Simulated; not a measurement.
# Mg2NaSb2, PBE: a self-consistent calculation at fixed positions

Program: an electronic-structure code (development build), plane waves with its own PAW datasets. The cell is a crystal's, with a point defect. It was generated, and needn't be a real material.

## Input

Lengths are in Å, energies in eV and positions fractional. Keys for the starting density, mixing and convergence are left out.

```yaml
crystal:
  lattice:
    - [4.541954, -0.115667, -0.103773]
    - [-0.115667, 4.706911, -0.039304]
    - [-0.170391, -0.064536, 7.619377]
  atoms:
    - { symbol: Mg, position: [0.94277, 0.947413, 0.970923] }
    - { symbol: Mg, position: [0.535054, 0.457394, 0.004393] }
    - { symbol: Na, position: [0.021194, 0.502896, 0.340638] }
    - { symbol: Sb, position: [0.496544, 0.008612, 0.213856] }
    - { symbol: Sb, position: [0.044049, 0.502093, 0.779414] }
kpoints:
  mp_grid: { grid: [4, 4, 3], shift: [0.0, 0.0, 0.0] }
magnetization:
  spin_polarized: false
scf:
  occupations: { method: fermi_dirac }
  lower_state_search: "off"
hamiltonian:
  pseudopotentials: { kind: paw }
  xc: pbe
basis:
  ecutwfc: 420
```

## Result

- Free energy: -18304.0002 eV per cell, -3660.8000 eV per atom (its zero depends on the PAW datasets)
- Energy extrapolated to zero smearing: -18303.9460 eV per cell
- Valence electrons: 59
- k-points at the start of the run: 26
- Spin: not polarised

Electrons near each atom are the smooth valence density's integral over a sphere (radii in Å: Mg 1.40, Na 1.40, Sb 1.40). The spheres may overlap, only waves up to 11 Å⁻¹ are summed, and the values aren't ionic charges.

| Atom | Electrons |
|---|---|
| Mg 1 | 8.99 |
| Mg 2 | 9.01 |
| Na 3 | 8.18 |
| Sb 4 | 13.18 |
| Sb 5 | 13.16 |

Long-wave Fourier components of the smooth valence density, as its integral over the cell times exp(-iG·r), in electrons:

| h k l | d, Å | Re | Im |
|---|---|---|---|
| 0 0 1 | 7.612 | 19.4 | -5.47 |
| 0 1 0 | 4.702 | -7.76 | 0.15 |
| 1 0 0 | 4.534 | 6.69 | 0.28 |
| 0 1 -1 | 4.034 | 5.23 | 14.0 |
| 1 0 -1 | 3.977 | -6.26 | -12.0 |
| 0 1 1 | 3.968 | 2.92 | -13.3 |
| 1 0 1 | 3.819 | -3.38 | 20.2 |
| 0 0 2 | 3.806 | -7.30 | 8.00 |
| 1 -1 0 | 3.350 | -12.0 | -0.70 |
| 1 1 0 | 3.184 | -12.2 | 8.97 |
| 1 -1 -1 | 3.090 | 15.7 | -10.2 |
| 1 -1 1 | 3.043 | 10.8 | 3.63 |
| 1 1 -1 | 2.986 | 14.5 | -1.77 |
| 0 1 -2 | 2.986 | 3.85 | 11.0 |

This state isn't known to be the ground state.
